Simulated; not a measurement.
# CsNi2Hg2, a composed functional: a self-consistent calculation at fixed positions

Program: an electronic-structure code (development build), plane waves with its own PAW datasets. The cell is a known structure type with other elements put in, then strained and with its atoms displaced. It was generated, and needn't be a real material.

## Input

Lengths are in Å, energies in eV and positions fractional. Keys for the starting density, mixing and convergence are left out.

```yaml
crystal:
  lattice:
    - [-0.04048, 4.084087, 0.030096]
    - [4.035491, -0.04048, 0.163518]
    - [1.6997, 1.966992, -7.437092]
  atoms:
    - { symbol: Cs, position: [0.018963, 0.023353, 0.99671] }
    - { symbol: Ni, position: [0.760448, 0.222977, 0.528845] }
    - { symbol: Ni, position: [0.238936, 0.786652, 0.501074] }
    - { symbol: Hg, position: [0.381838, 0.339974, 0.255611] }
    - { symbol: Hg, position: [0.575679, 0.568157, 0.752309] }
kpoints:
  mp_grid: { grid: [5, 5, 3], shift: [0.0, 0.0, 0.0] }
magnetization:
  spin_polarized: false
scf:
  occupations: { method: tetrahedron }
  lower_state_search: "off"
hamiltonian:
  pseudopotentials: { kind: paw }
  xc: { exchange: r2scan, correlation: pbe }
basis:
  ecutwfc: 500
```

## Result

- Free energy: -45023.7323 eV per cell, -9004.7465 eV per atom (its zero depends on the PAW datasets)
- Valence electrons: 85
- k-points at the start of the run: 38
- Spin: not polarised

Electrons near each atom are the smooth valence density's integral over a sphere (radii in Å: Cs 1.40, Ni 1.38, Hg 1.40). The spheres may overlap, only waves up to 11 Å⁻¹ are summed, and the values aren't ionic charges.

| Atom | Electrons |
|---|---|
| Cs 1 | 6.75 |
| Ni 2 | 17.32 |
| Ni 3 | 17.25 |
| Hg 4 | 18.60 |
| Hg 5 | 18.68 |

Long-wave Fourier components of the smooth valence density, as its integral over the cell times exp(-iG·r), in electrons:

| h k l | d, Å | Re | Im |
|---|---|---|---|
| 0 0 1 | 7.515 | -27.1 | 3.37 |
| 0 1 0 | 3.969 | -11.2 | -7.35 |
| 1 0 0 | 3.956 | -17.9 | -3.83 |
| 1 0 1 | 3.925 | -17.0 | -1.83 |
| 0 1 1 | 3.813 | -17.5 | -5.13 |
| 0 0 2 | 3.757 | 3.94 | -3.90 |
| 0 1 -1 | 3.268 | 12.2 | 4.37 |
| 1 0 -1 | 3.190 | 18.8 | 1.98 |
| 1 0 2 | 3.141 | 31.2 | 0.34 |
| 0 1 2 | 3.022 | 22.3 | 4.11 |
| 1 -1 0 | 2.897 | 0.86 | -4.53 |
| 1 1 1 | 2.837 | -2.39 | 11.6 |
| 1 -1 1 | 2.746 | 24.2 | -0.92 |
| 1 1 0 | 2.716 | 33.0 | 0.96 |

This state isn't known to be the ground state.
